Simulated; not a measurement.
# Si2Ba2, r2SCAN: a self-consistent calculation at fixed positions

Program: an electronic-structure code (development build), plane waves with its own PAW datasets. The cell matches entry 1526652 of the Crystallography Open Database, at 0.966 times its volume per atom.

## Input

Lengths are in Å, energies in eV and positions fractional. Keys for the starting density, mixing and convergence are left out.

```yaml
crystal:
  lattice:
    - [2.44706901, 5.82581345, 0.0]
    - [2.44706901, -5.82581345, 0.0]
    - [0.0, 0.0, -3.97284199]
  atoms:
    - { symbol: Si, position: [0.558, 0.442, 0.25] }
    - { symbol: Si, position: [0.442, 0.558, 0.75] }
    - { symbol: Ba, position: [0.858, 0.142, 0.25] }
    - { symbol: Ba, position: [0.142, 0.858, 0.75] }
kpoints:
  mp_grid: { grid: [4, 4, 5], shift: [0.5, 0.5, 0.0] }
magnetization:
  spin_polarized: false
scf:
  occupations: { method: fermi_dirac }
  lower_state_search: "off"
hamiltonian:
  pseudopotentials: { kind: paw }
  xc: r2scan
basis:
  ecutwfc: 500
```

## Result

- Free energy: -13208.9822 eV per cell, -3302.2456 eV per atom (its zero depends on the PAW datasets)
- Energy extrapolated to zero smearing: -13208.9608 eV per cell
- Valence electrons: 28
- k-points at the start of the run: 18
- Spin: not polarised

Electrons near each atom are the smooth valence density's integral over a sphere (radii in Å: Si 1.40, Ba 1.40). The spheres may overlap, only waves up to 11 Å⁻¹ are summed, and the values aren't ionic charges.

| Atom | Electrons |
|---|---|
| Si 1 | 3.41 |
| Si 2 | 3.41 |
| Ba 3 | 7.44 |
| Ba 4 | 7.44 |

Long-wave Fourier components of the smooth valence density, as its integral over the cell times exp(-iG·r), in electrons:

| h k l | d, Å | Re | Im |
|---|---|---|---|
| 1 -1 0 | 5.826 | 1.49 | 0.00 |
| 0 1 0 | 4.512 | 3.00 | 0.00 |
| 1 0 0 | 4.512 | 3.00 | 0.00 |
| 1 -1 1 | 3.282 | 5.65 | 0.00 |
| 1 -1 -1 | 3.282 | -5.65 | 0.00 |
| 1 -2 0 | 3.042 | -7.22 | 0.00 |
| 2 -1 0 | 3.042 | -7.22 | 0.00 |
| 0 1 1 | 2.982 | -6.16 | 0.00 |
| 0 1 -1 | 2.982 | 6.16 | 0.00 |
| 1 0 1 | 2.982 | 6.16 | 0.00 |
| 1 0 -1 | 2.982 | -6.16 | 0.00 |
| 2 -2 0 | 2.913 | -5.94 | 0.00 |
| 1 1 0 | 2.447 | 4.85 | 0.00 |
| 1 -2 1 | 2.415 | 2.42 | 0.00 |

This state isn't known to be the ground state.
